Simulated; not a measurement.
# LaSi2Rh2, BLYP with spin-orbit coupling: a self-consistent calculation at fixed positions

Program: an electronic-structure code (development build), plane waves with its own PAW datasets. The cell is a known structure type with other elements put in, at an estimated volume. It was generated, and needn't be a real material.

## Input

Lengths are in Å, energies in eV and positions fractional. Keys for the starting density, mixing and convergence are left out.

```yaml
crystal:
  lattice:
    - [0.0, 4.168402, 0.0]
    - [4.168402, 0.0, 0.0]
    - [2.084201, 2.084201, -5.18485]
  atoms:
    - { symbol: La, position: [0.0, 0.0, 0.0] }
    - { symbol: Si, position: [0.378, 0.378, 0.244] }
    - { symbol: Si, position: [0.622, 0.622, 0.756] }
    - { symbol: Rh, position: [0.75, 0.25, 0.5], spin: 1, spin_axis: [0.34946, 0.34946, -0.86934] }
    - { symbol: Rh, position: [0.25, 0.75, 0.5], spin: 1, spin_axis: [0.34946, 0.34946, -0.86934] }
kpoints:
  mp_grid: { grid: [5, 5, 4], shift: [0.0, 0.0, 0.0] }
magnetization:
  noncollinear: true
  spin_orbit: true
scf:
  occupations: { method: fermi_dirac, width: 0.1165 }
hamiltonian:
  pseudopotentials: { kind: paw_fr }
  xc: blyp
basis:
  ecutwfc: 420
```

## Result

- Free energy: -20395.8752 eV per cell, -4079.1750 eV per atom (its zero depends on the PAW datasets)
- Energy extrapolated to zero smearing: -20395.8066 eV per cell
- Valence electrons: 53
- k-points at the start of the run: 33
- Spin: spinor wavefunctions, with every site's spin moment under 0.01 μB

Electrons near each atom are the smooth valence density's integral over a sphere (radii in Å: La 1.40, Si 1.40, Rh 1.40). The spheres may overlap, only waves up to 11 Å⁻¹ are summed, and the values aren't ionic charges.

| Atom | Electrons |
|---|---|
| La 1 | 8.26 |
| Si 2 | 3.68 |
| Si 3 | 3.68 |
| Rh 4 | 16.42 |
| Rh 5 | 16.42 |

Long-wave Fourier components of the smooth valence density, as its integral over the cell times exp(-iG·r), in electrons:

| h k l | d, Å | Re | Im |
|---|---|---|---|
| 0 0 1 | 5.185 | -21.1 | 0.00 |
| 0 1 0 | 3.868 | 3.03 | 0.00 |
| 0 1 1 | 3.868 | 3.03 | 0.00 |
| 1 0 0 | 3.868 | 3.03 | 0.00 |
| 1 0 1 | 3.868 | 3.03 | 0.00 |
| 1 1 1 | 2.947 | -15.2 | 0.00 |
| 1 -1 0 | 2.947 | -15.2 | 0.00 |
| 0 1 2 | 2.661 | 4.16 | 0.00 |
| 0 1 -1 | 2.661 | 4.16 | 0.00 |
| 1 0 2 | 2.661 | 4.16 | 0.00 |
| 1 0 -1 | 2.661 | 4.16 | 0.00 |
| 0 0 2 | 2.592 | 20.2 | 0.00 |
| 1 1 0 | 2.562 | 21.4 | 0.00 |
| 1 1 2 | 2.562 | 21.4 | 0.00 |

This state isn't known to be the ground state.
